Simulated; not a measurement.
# SnPr3Pb3Yb, PBE: a self-consistent calculation at fixed positions

Program: an electronic-structure code (development build), plane waves with its own PAW datasets. The cell is a stack of two films. It was generated, and needn't be a real material.

## Input

Lengths are in Å, energies in eV and positions fractional. Keys for the starting density, mixing and convergence are left out.

```yaml
crystal:
  lattice:
    - [5.016395, -0.001199, -0.003546]
    - [0.001199, -5.052733, 0.021046]
    - [-0.007784, -0.046205, 11.019543]
  atoms:
    - { symbol: Sn, position: [0.732399, 0.566735, 0.342596] }
    - { symbol: Pr, position: [0.664605, 0.009699, 0.109928] }
    - { symbol: Pr, position: [0.104904, 0.035091, 0.380224] }
    - { symbol: Pr, position: [0.152989, 0.520898, 0.139509] }
    - { symbol: Pb, position: [0.764467, 0.337119, 0.859843] }
    - { symbol: Pb, position: [0.314646, 0.780947, 0.807787] }
    - { symbol: Pb, position: [0.764472, 0.721074, 0.63747] }
    - { symbol: Yb, position: [0.246834, 0.296872, 0.636712] }
kpoints:
  mp_grid: { grid: [4, 4, 2], shift: [0.5, 0.0, 0.0] }
magnetization:
  spin_polarized: false
scf:
  occupations: { method: cold, width: 0.1075 }
  lower_state_search: "off"
hamiltonian:
  pseudopotentials: { kind: paw }
  xc: pbe
basis:
  ecutwfc: 420
```

## Result

- Free energy: -76339.7201 eV per cell, -9542.4650 eV per atom (its zero depends on the PAW datasets)
- Energy extrapolated to zero smearing: -76339.6835 eV per cell
- Valence electrons: 119
- k-points at the start of the run: 16
- Spin: not polarised

Electrons near each atom are the smooth valence density's integral over a sphere (radii in Å: Sn 1.40, Pr 1.40, Pb 1.40, Yb 1.40). The spheres may overlap, only waves up to 11 Å⁻¹ are summed, and the values aren't ionic charges.

| Atom | Electrons |
|---|---|
| Sn 1 | 12.27 |
| Pr 2 | 10.41 |
| Pr 3 | 10.42 |
| Pr 4 | 10.43 |
| Pb 5 | 12.02 |
| Pb 6 | 12.07 |
| Pb 7 | 12.07 |
| Yb 8 | 22.04 |

Long-wave Fourier components of the smooth valence density, as its integral over the cell times exp(-iG·r), in electrons:

| h k l | d, Å | Re | Im |
|---|---|---|---|
| 0 0 1 | 11.019 | -9.68 | 13.8 |
| 0 0 2 | 5.510 | -19.6 | -11.9 |
| 0 1 0 | 5.053 | -12.7 | -4.19 |
| 1 0 0 | 5.016 | 4.80 | -2.73 |
| 0 1 1 | 4.607 | 9.57 | -1.57 |
| 0 1 -1 | 4.578 | -4.12 | 7.48 |
| 1 0 -1 | 4.568 | -19.1 | 15.3 |
| 1 0 1 | 4.563 | 6.50 | 1.67 |
| 0 1 2 | 3.739 | -1.10 | -3.70 |
| 1 0 -2 | 3.712 | 18.2 | 2.56 |
| 0 1 -2 | 3.708 | 15.5 | -8.19 |
| 1 0 2 | 3.707 | -14.9 | 5.47 |
| 0 0 3 | 3.673 | 11.4 | -2.15 |
| 1 1 0 | 3.561 | -16.4 | -8.16 |

This state isn't known to be the ground state.
